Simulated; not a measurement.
# PtCu3, a composed functional: a self-consistent calculation at fixed positions

Program: an electronic-structure code (development build), plane waves with its own PAW datasets. The cell is a known structure type with other elements put in, at an estimated volume. It was generated, and needn't be a real material.

## Input

Lengths are in Å, energies in eV and positions fractional. Keys for the starting density, mixing and convergence are left out.

```yaml
crystal:
  lattice:
    - [3.92881058, 0.0, 0.0]
    - [0.0, 3.92881058, 0.0]
    - [0.0, 0.0, 3.92881058]
  atoms:
    - { symbol: Pt, position: [0.0, 0.0, 0.0] }
    - { symbol: Cu, position: [0.0, 0.5, 0.5], spin: 1.0 }
    - { symbol: Cu, position: [0.5, 0.0, 0.5], spin: -1.0 }
    - { symbol: Cu, position: [0.5, 0.5, 0.0], spin: 1.0 }
kpoints:
  mp_grid: { grid: [3, 3, 3], shift: [0, 0, 0] }
magnetization:
  spin_polarized: true
scf:
  occupations: { method: fermi_dirac }
hamiltonian:
  pseudopotentials: { kind: paw }
  xc: { preset: r2scan0, exx: 0.239 }
basis:
  ecutwfc: 500
```

## Result

The hybrid ran on the mesh above. Its free energy and density were then corrected to a 5×5×5 mesh, by adding the change that an r2SCAN run showed between the two meshes.

- Free energy: -32420.6142 eV per cell, -8105.1536 eV per atom (its zero depends on the PAW datasets)
- Valence electrons: 75
- k-points at the start of the run: 6
- Spin: collinear
- Total spin moment of the cell: about 0.3 μB

Electrons near each atom are the smooth valence density's integral over a sphere (radii in Å: Pt 1.40, Cu 1.40). The spheres may overlap, only waves up to 11 Å⁻¹ are summed, and the values aren't ionic charges. The spin moments are the program's own, from other spheres that don't overlap.

| Atom | Electrons | Spin moment, μB |
|---|---|---|
| Pt 1 | 16.85 | 0.03 |
| Cu 2 | 18.35 | 0.05 |
| Cu 3 | 18.34 | 0.07 |
| Cu 4 | 18.35 | 0.05 |

Long-wave Fourier components of the smooth valence density, as its integral over the cell times exp(-iG·r), in electrons:

| h k l | d, Å | Re | Im |
|---|---|---|---|
| 0 0 1 | 3.929 | -2.79 | 0.00 |
| 0 1 0 | 3.929 | -2.79 | 0.00 |
| 1 0 0 | 3.929 | -2.79 | 0.00 |
| 0 1 1 | 2.778 | -4.04 | 0.00 |
| 0 1 -1 | 2.778 | -4.04 | 0.00 |
| 1 0 1 | 2.778 | -4.05 | 0.00 |
| 1 0 -1 | 2.778 | -4.05 | 0.00 |
| 1 1 0 | 2.778 | -4.04 | 0.00 |
| 1 -1 0 | 2.778 | -4.04 | 0.00 |
| 1 1 1 | 2.268 | 45.5 | 0.00 |
| 1 1 -1 | 2.268 | 45.5 | 0.00 |
| 1 -1 1 | 2.268 | 45.5 | 0.00 |
| 1 -1 -1 | 2.268 | 45.5 | 0.00 |
| 0 0 2 | 1.964 | 40.2 | 0.00 |

This state isn't known to be the ground state.
